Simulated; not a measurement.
# Cl4K2Pd, r2SCAN: a self-consistent calculation at fixed positions

Program: an electronic-structure code (development build), plane waves with its own PAW datasets. The cell is strained, with displaced atoms. It was generated, and needn't be a real material.

## Input

Lengths are in Å, energies in eV and positions fractional. Keys for the starting density, mixing and convergence are left out.

```yaml
crystal:
  lattice:
    - [6.9971, 0.109228, 0.208243]
    - [0.109228, 6.91394, 0.092726]
    - [0.12092, 0.053843, 4.075533]
  atoms:
    - { symbol: Cl, position: [0.254023, 0.227614, 0.009967] }
    - { symbol: Cl, position: [0.762369, 0.228265, 0.956933] }
    - { symbol: Cl, position: [0.767554, 0.775699, 0.046956] }
    - { symbol: Cl, position: [0.248122, 0.761967, 0.017983] }
    - { symbol: K, position: [0.003959, 0.514629, 0.471875] }
    - { symbol: K, position: [0.470862, 0.003656, 0.517135] }
    - { symbol: Pd, position: [0.017674, 0.022523, 0.016039] }
kpoints:
  mp_grid: { grid: [3, 3, 5], shift: [0.5, 0.5, 0.0] }
magnetization:
  spin_polarized: false
scf:
  occupations: { method: gaussian, width: 0.0977 }
  lower_state_search: "off"
hamiltonian:
  pseudopotentials: { kind: paw }
  xc: r2scan
basis:
  ecutwfc: 500
```

## Result

- Free energy: -14415.6238 eV per cell, -2059.3748 eV per atom (its zero depends on the PAW datasets)
- Energy extrapolated to zero smearing: -14415.6238 eV per cell
- Valence electrons: 64
- k-points at the start of the run: 23
- Spin: not polarised

Electrons near each atom are the smooth valence density's integral over a sphere (radii in Å: Cl 1.28, K 1.40, Pd 1.40). The spheres may overlap, only waves up to 11 Å⁻¹ are summed, and the values aren't ionic charges.

| Atom | Electrons |
|---|---|
| Cl 1 | 6.34 |
| Cl 2 | 6.27 |
| Cl 3 | 6.21 |
| Cl 4 | 6.25 |
| K 5 | 7.83 |
| K 6 | 7.85 |
| Pd 7 | 17.38 |

Long-wave Fourier components of the smooth valence density, as the integral over the cell of the density times exp(-iG·r), in electrons:

| h k l | d, Å | Re | Im |
|---|---|---|---|
| 1 0 0 | 6.985 | 17.5 | -3.43 |
| 0 1 0 | 6.910 | 19.4 | -1.71 |
| 1 1 0 | 4.988 | 1.04 | -3.28 |
| 1 -1 0 | 4.840 | 1.39 | -1.34 |
| 0 0 1 | 4.069 | 20.4 | -2.80 |
| 1 0 1 | 3.610 | 12.9 | -3.58 |
| 0 1 1 | 3.546 | 17.3 | -1.97 |
| 2 0 0 | 3.493 | 6.69 | 0.62 |
| 0 1 -1 | 3.468 | 12.1 | -2.41 |
| 0 2 0 | 3.455 | 7.27 | -5.23 |
| 1 0 -1 | 3.429 | 13.9 | 2.31 |
| 1 1 1 | 3.250 | 22.6 | -1.19 |
| 2 1 0 | 3.156 | 9.18 | -1.51 |
| 1 -1 1 | 3.151 | 22.0 | -0.93 |

This state isn't known to be the ground state.
